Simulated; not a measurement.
# Si2C4Ti6, PBE: a self-consistent calculation at fixed positions

Program: an electronic-structure code (development build), plane waves with its own PAW datasets. The cell is a slab in vacuum. It was generated, and needn't be a real material.

## Input

Lengths are in Å, energies in eV and positions fractional. Keys for the starting density, mixing and convergence are left out.

```yaml
crystal:
  lattice:
    - [3.083701, 0.0, 0.0]
    - [1.468393, -2.688547, 0.0]
    - [0.0, 0.0, 25.002491]
  atoms:
    - { symbol: Si, position: [0.002009, 0.07634, 0.557211] }
    - { symbol: Si, position: [0.032456, 0.006049, 0.201637] }
    - { symbol: C, position: [0.31827, 0.323411, 0.077346] }
    - { symbol: C, position: [0.64276, 0.703766, 0.429903] }
    - { symbol: C, position: [0.343748, 0.359091, 0.330659] }
    - { symbol: C, position: [0.661924, 0.761864, 0.677072] }
    - { symbol: Ti, position: [0.356928, 0.409404, 0.476681] }
    - { symbol: Ti, position: [0.672841, 0.663959, 0.117151] }
    - { symbol: Ti, position: [0.364829, 0.403962, 0.641197] }
    - { symbol: Ti, position: [0.694891, 0.677411, 0.28734] }
    - { symbol: Ti, position: [0.958684, 0.092141, 0.380375] }
    - { symbol: Ti, position: [0.998176, 0.000953, 0.02875] }
kpoints:
  mp_grid: { grid: [7, 7, 1], shift: [0.5, 0.0, 0.0] }
magnetization:
  spin_polarized: false
scf:
  occupations: { method: fermi_dirac }
  lower_state_search: "off"
hamiltonian:
  pseudopotentials: { kind: paw }
  xc: pbe
basis:
  ecutwfc: 420
```

## Result

- Free energy: -17277.6364 eV per cell, -1439.8030 eV per atom (its zero depends on the PAW datasets)
- Energy extrapolated to zero smearing: -17277.5091 eV per cell
- Valence electrons: 96
- k-points at the start of the run: 25
- Spin: not polarised

Electrons near each atom are the smooth valence density's integral over a sphere (radii in Å: Si 1.40, C 1.06, Ti 1.40). The spheres may overlap, only waves up to 11 Å⁻¹ are summed, and the values aren't ionic charges.

| Atom | Electrons |
|---|---|
| Si 1 | 3.27 |
| Si 2 | 3.21 |
| C 3 | 4.07 |
| C 4 | 3.98 |
| C 5 | 4.01 |
| C 6 | 3.71 |
| Ti 7 | 11.37 |
| Ti 8 | 11.52 |
| Ti 9 | 11.55 |
| Ti 10 | 11.36 |
| Ti 11 | 11.58 |
| Ti 12 | 11.11 |

Long-wave Fourier components of the smooth valence density, as its integral over the cell times exp(-iG·r), in electrons:

| h k l | d, Å | Re | Im |
|---|---|---|---|
| 0 0 1 | 25.003 | -16.5 | -28.1 |
| 0 0 2 | 12.501 | 11.1 | -11.4 |
| 0 0 3 | 8.334 | 19.5 | -17.3 |
| 0 0 4 | 6.251 | -10.6 | -5.88 |
| 0 0 5 | 5.000 | -10.0 | -18.8 |
| 0 0 6 | 4.167 | 8.65 | 11.3 |
| 0 0 7 | 3.572 | -4.08 | -0.93 |
| 0 0 8 | 3.125 | 11.0 | -10.5 |
| 0 0 9 | 2.778 | -0.86 | -5.06 |
| 1 0 0 | 2.706 | -3.94 | 3.29 |
| 1 0 1 | 2.691 | 18.7 | 3.30 |
| 1 0 -1 | 2.691 | -2.98 | 10.3 |
| 0 1 0 | 2.688 | -6.62 | 0.74 |
| 0 1 1 | 2.673 | 15.7 | 6.34 |

This state isn't known to be the ground state.
